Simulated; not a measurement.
# TeO2La2, PBE: a self-consistent calculation at fixed positions

Program: an electronic-structure code (development build), plane waves with its own PAW datasets. The cell matches entry 1522145 of the Crystallography Open Database, at 0.981 times its volume per atom.

## Input

Lengths are in Å, energies in eV and positions fractional. Keys for the starting density, mixing and convergence are left out.

```yaml
crystal:
  lattice:
    - [0.0, 4.096374, 0.0]
    - [4.096374, 0.0, 0.0]
    - [2.048187, 2.048187, -6.505556]
  atoms:
    - { symbol: Te, position: [0.0, 0.0, 0.0] }
    - { symbol: O, position: [0.25, 0.75, 0.5] }
    - { symbol: O, position: [0.75, 0.25, 0.5] }
    - { symbol: La, position: [0.34175, 0.34175, 0.3165] }
    - { symbol: La, position: [0.65825, 0.65825, 0.6835] }
kpoints:
  mp_grid: { grid: [5, 5, 3], shift: [0.0, 0.0, 0.0] }
magnetization:
  spin_polarized: false
scf:
  occupations: { method: fermi_dirac }
  lower_state_search: "off"
hamiltonian:
  pseudopotentials: { kind: paw }
  xc: pbe
basis:
  ecutwfc: 420
```

## Result

- Free energy: -20625.0416 eV per cell, -4125.0083 eV per atom (its zero depends on the PAW datasets)
- Energy extrapolated to zero smearing: -20625.0416 eV per cell
- Valence electrons: 50
- k-points at the start of the run: 24
- Spin: not polarised

Electrons near each atom are the smooth valence density's integral over a sphere (radii in Å: Te 1.40, O 0.95, La 1.40). The spheres may overlap, only waves up to 11 Å⁻¹ are summed, and the values aren't ionic charges.

| Atom | Electrons |
|---|---|
| Te 1 | 14.21 |
| O 2 | 5.71 |
| O 3 | 5.71 |
| La 4 | 8.28 |
| La 5 | 8.28 |

Long-wave Fourier components of the smooth valence density, as its integral over the cell times exp(-iG·r), in electrons:

| h k l | d, Å | Re | Im |
|---|---|---|---|
| 0 0 1 | 6.506 | -4.27 | 0.00 |
| 0 1 0 | 3.907 | 5.24 | 0.00 |
| 0 1 1 | 3.907 | 5.24 | 0.00 |
| 1 0 0 | 3.907 | 5.24 | 0.00 |
| 1 0 1 | 3.907 | 5.24 | 0.00 |
| 0 0 2 | 3.253 | 13.5 | 0.00 |
| 0 1 2 | 2.978 | 17.3 | 0.00 |
| 0 1 -1 | 2.978 | 17.3 | 0.00 |
| 1 0 2 | 2.978 | 17.3 | 0.00 |
| 1 0 -1 | 2.978 | 17.3 | 0.00 |
| 1 1 1 | 2.897 | 7.77 | 0.00 |
| 1 -1 0 | 2.897 | 7.77 | 0.00 |
| 1 1 0 | 2.646 | 14.0 | 0.00 |
| 1 1 2 | 2.646 | 14.0 | 0.00 |

This state isn't known to be the ground state.
